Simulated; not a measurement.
# LiInGe, r2SCAN: a self-consistent calculation at fixed positions

Program: an electronic-structure code (development build), plane waves with its own PAW datasets. The cell is a known structure type with other elements put in, at an estimated volume. It was generated, and needn't be a real material.

## Input

Lengths are in Å, energies in eV and positions fractional. Keys for the starting density, mixing and convergence are left out.

```yaml
crystal:
  lattice:
    - [0.0, 3.182522, 3.182522]
    - [3.182522, 0.0, 3.182522]
    - [3.182522, 3.182522, 0.0]
  atoms:
    - { symbol: Li, position: [0.5, 0.5, 0.5] }
    - { symbol: In, position: [0.0, 0.0, 0.0] }
    - { symbol: Ge, position: [0.25, 0.25, 0.25] }
kpoints:
  mp_grid: { grid: [5, 5, 5], shift: [0.0, 0.0, 0.0] }
magnetization:
  spin_polarized: false
scf:
  occupations: { method: methfessel_paxton, width: 0.1241 }
  lower_state_search: "off"
hamiltonian:
  pseudopotentials: { kind: paw }
  xc: r2scan
basis:
  ecutwfc: 500
```

## Result

- Free energy: -10120.7597 eV per cell, -3373.5866 eV per atom (its zero depends on the PAW datasets)
- Energy extrapolated to zero smearing: -10120.7596 eV per cell
- Valence electrons: 30
- k-points at the start of the run: 10
- Spin: not polarised

Electrons near each atom are the smooth valence density's integral over a sphere (radii in Å: Li 1.40, In 1.40, Ge 1.40). The spheres may overlap, only waves up to 11 Å⁻¹ are summed, and the values aren't ionic charges.

| Atom | Electrons |
|---|---|
| Li 1 | 2.61 |
| In 2 | 11.47 |
| Ge 3 | 13.03 |

Long-wave Fourier components of the smooth valence density, as its integral over the cell times exp(-iG·r), in electrons:

| h k l | d, Å | Re | Im |
|---|---|---|---|
| 0 0 1 | 3.675 | 6.81 | -10.8 |
| 0 1 0 | 3.675 | 6.81 | -10.8 |
| 1 0 0 | 3.675 | 6.81 | -10.8 |
| 1 1 1 | 3.675 | 6.81 | 10.8 |
| 0 1 1 | 3.183 | -0.24 | 0.00 |
| 1 0 1 | 3.183 | -0.24 | 0.00 |
| 1 1 0 | 3.183 | -0.24 | 0.00 |
| 0 1 -1 | 2.250 | 15.1 | 0.00 |
| 1 0 -1 | 2.250 | 15.1 | 0.00 |
| 1 1 2 | 2.250 | 15.1 | 0.00 |
| 1 2 1 | 2.250 | 15.1 | 0.00 |
| 1 -1 0 | 2.250 | 15.1 | 0.00 |
| 2 1 1 | 2.250 | 15.1 | 0.00 |
| 0 1 2 | 1.919 | 2.99 | 6.95 |

This state isn't known to be the ground state.
